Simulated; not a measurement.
# Zr, PBE: a self-consistent calculation at fixed positions

Program: an electronic-structure code (development build), plane waves with its own PAW datasets. The cell is a known structure type with other elements put in, at an estimated volume. It was generated, and needn't be a real material.

## Input

Lengths are in Å, energies in eV and positions fractional. Keys for the starting density, mixing and convergence are left out.

```yaml
crystal:
  lattice:
    - [-1.639125, 1.639125, 1.639125]
    - [1.639125, -1.639125, 1.639125]
    - [1.639125, 1.639125, -1.639125]
  atoms:
    - { symbol: Zr, position: [0.0, 0.0, 0.0] }
kpoints:
  mp_grid: { grid: [8, 8, 8], shift: [0.0, 0.0, 0.0] }
magnetization:
  spin_polarized: false
scf:
  occupations: { method: fermi_dirac }
  lower_state_search: "off"
hamiltonian:
  pseudopotentials: { kind: paw }
  xc: pbe
basis:
  ecutwfc: 420
```

## Result

- Free energy: -4183.2960 eV per cell, -4183.2960 eV per atom (its zero depends on the PAW datasets)
- Energy extrapolated to zero smearing: -4183.2711 eV per cell
- Valence electrons: 12
- k-points at the start of the run: 29
- Spin: not polarised

Electrons near each atom are the smooth valence density's integral over a sphere (radii in Å: Zr 1.40). The spheres may overlap, only waves up to 11 Å⁻¹ are summed, and the values aren't ionic charges.

| Atom | Electrons |
|---|---|
| Zr 1 | 10.62 |

Long-wave Fourier components of the smooth valence density, as its integral over the cell times exp(-iG·r), in electrons:

| h k l | d, Å | Re | Im |
|---|---|---|---|
| 0 0 1 | 2.318 | 4.15 | 0.00 |
| 0 1 0 | 2.318 | 4.15 | 0.00 |
| 0 1 -1 | 2.318 | 4.15 | 0.00 |
| 1 0 0 | 2.318 | 4.15 | 0.00 |
| 1 0 -1 | 2.318 | 4.15 | 0.00 |
| 1 -1 0 | 2.318 | 4.15 | 0.00 |
| 1 1 -1 | 1.639 | 1.91 | 0.00 |
| 1 -1 1 | 1.639 | 1.91 | 0.00 |
| 1 -1 -1 | 1.639 | 1.91 | 0.00 |
| 0 1 1 | 1.338 | 0.81 | 0.00 |
| 0 1 -2 | 1.338 | 0.81 | 0.00 |
| 0 2 -1 | 1.338 | 0.81 | 0.00 |
| 1 0 1 | 1.338 | 0.81 | 0.00 |
| 1 0 -2 | 1.338 | 0.81 | 0.00 |

This state isn't known to be the ground state.
